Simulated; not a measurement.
# Fe2O2Cl2, PBE +U with spin-orbit coupling: a self-consistent calculation at fixed positions

Program: an electronic-structure code (development build), plane waves with its own PAW datasets. The cell matches entry 9009191 of the Crystallography Open Database, at 0.974 times its volume per atom.

## Input

Lengths are in Å, energies in eV and positions fractional. Keys for the starting density, mixing and convergence are left out.

```yaml
crystal:
  lattice:
    - [3.71672061, 0.0, 0.0]
    - [0.0, 3.27071413, 0.0]
    - [0.0, 0.0, 7.58211004]
  atoms:
    - { symbol: Fe, position: [0.0, 0.5, 0.097], spin: 4, spin_axis: [1.0, 0.0, 0.0] }
    - { symbol: Fe, position: [0.5, 0.0, 0.903], spin: 4, spin_axis: [1.0, 0.0, 0.0] }
    - { symbol: O, position: [0.0, 0.0, 0.917] }
    - { symbol: O, position: [0.5, 0.5, 0.083] }
    - { symbol: Cl, position: [0.0, 0.0, 0.305] }
    - { symbol: Cl, position: [0.5, 0.5, 0.695] }
kpoints:
  mp_grid: { grid: [5, 6, 3], shift: [0.0, 0.0, 0.0] }
magnetization:
  noncollinear: true
  spin_orbit: true
scf:
  occupations: { method: gaussian, width: 0.0312 }
hamiltonian:
  pseudopotentials: { kind: paw_fr }
  xc: pbe
  hubbard:
    projectors: all-electron-ortho-atomic
    sites: [{ species: Fe, l: d, u: 2.83, j: 0.65 }]
basis:
  ecutwfc: 420
```

## Result

- Free energy: -12253.0560 eV per cell, -2042.1760 eV per atom (its zero depends on the PAW datasets)
- Energy extrapolated to zero smearing: -12253.0560 eV per cell
- Valence electrons: 58
- k-points at the start of the run: 90 (the crystal's symmetry wasn't imposed)
- Spin: spinor wavefunctions
- Total spin moment of the cell: about (0.3, 0.0, 0.0) μB

Electrons near each atom are the smooth valence density's integral over a sphere (radii in Å: Fe 1.40, O 0.95, Cl 1.28). The spheres may overlap, only waves up to 11 Å⁻¹ are summed, and the values aren't ionic charges. The spin moments are the program's own, under a smooth weight round each atom that overlaps its neighbours', so an atom can show some of a neighbour's spin and they needn't add up to the total.

| Atom | Electrons | Spin moment (x, y, z), μB |
|---|---|---|
| Fe 1 | 16.21 | 0.12, -3.28, -0.10 |
| Fe 2 | 16.21 | 0.12, 3.28, 0.10 |
| O 3 | 5.76 | 0.03, 0.34, 0.01 |
| O 4 | 5.76 | 0.03, -0.34, -0.01 |
| Cl 5 | 6.30 | 0.02, -0.25, -0.01 |
| Cl 6 | 6.30 | 0.02, 0.25, 0.01 |

Eigenvalues of the Hubbard occupation matrices (spin and orbital together):

- Fe 1 3d: 0.14 0.16 0.24 0.28 0.30 0.97 0.99 0.99 0.99 1.00
- Fe 2 3d: 0.14 0.16 0.24 0.28 0.30 0.97 0.99 0.99 0.99 1.00

Long-wave Fourier components of the smooth valence density, as its integral over the cell times exp(-iG·r), in electrons:

| h k l | d, Å | Re | Im |
|---|---|---|---|
| 0 0 1 | 7.582 | 30.0 | 0.00 |
| 0 0 2 | 3.791 | 6.55 | 0.00 |
| 1 0 1 | 3.337 | 0.00 | -16.3 |
| 1 0 -1 | 3.337 | 0.00 | 16.3 |
| 0 1 1 | 3.003 | 0.00 | 10.6 |
| 0 1 -1 | 3.003 | 0.00 | -10.6 |
| 1 0 2 | 2.654 | 0.00 | -9.04 |
| 1 0 -2 | 2.654 | 0.00 | 9.04 |
| 0 0 3 | 2.527 | -0.67 | 0.00 |
| 0 1 2 | 2.476 | 0.00 | 28.5 |
| 0 1 -2 | 2.476 | 0.00 | -28.5 |
| 1 1 0 | 2.455 | -7.20 | 0.00 |
| 1 -1 0 | 2.455 | -7.20 | 0.00 |
| 1 1 1 | 2.336 | -10.8 | -0.02 |

This state isn't known to be the ground state.
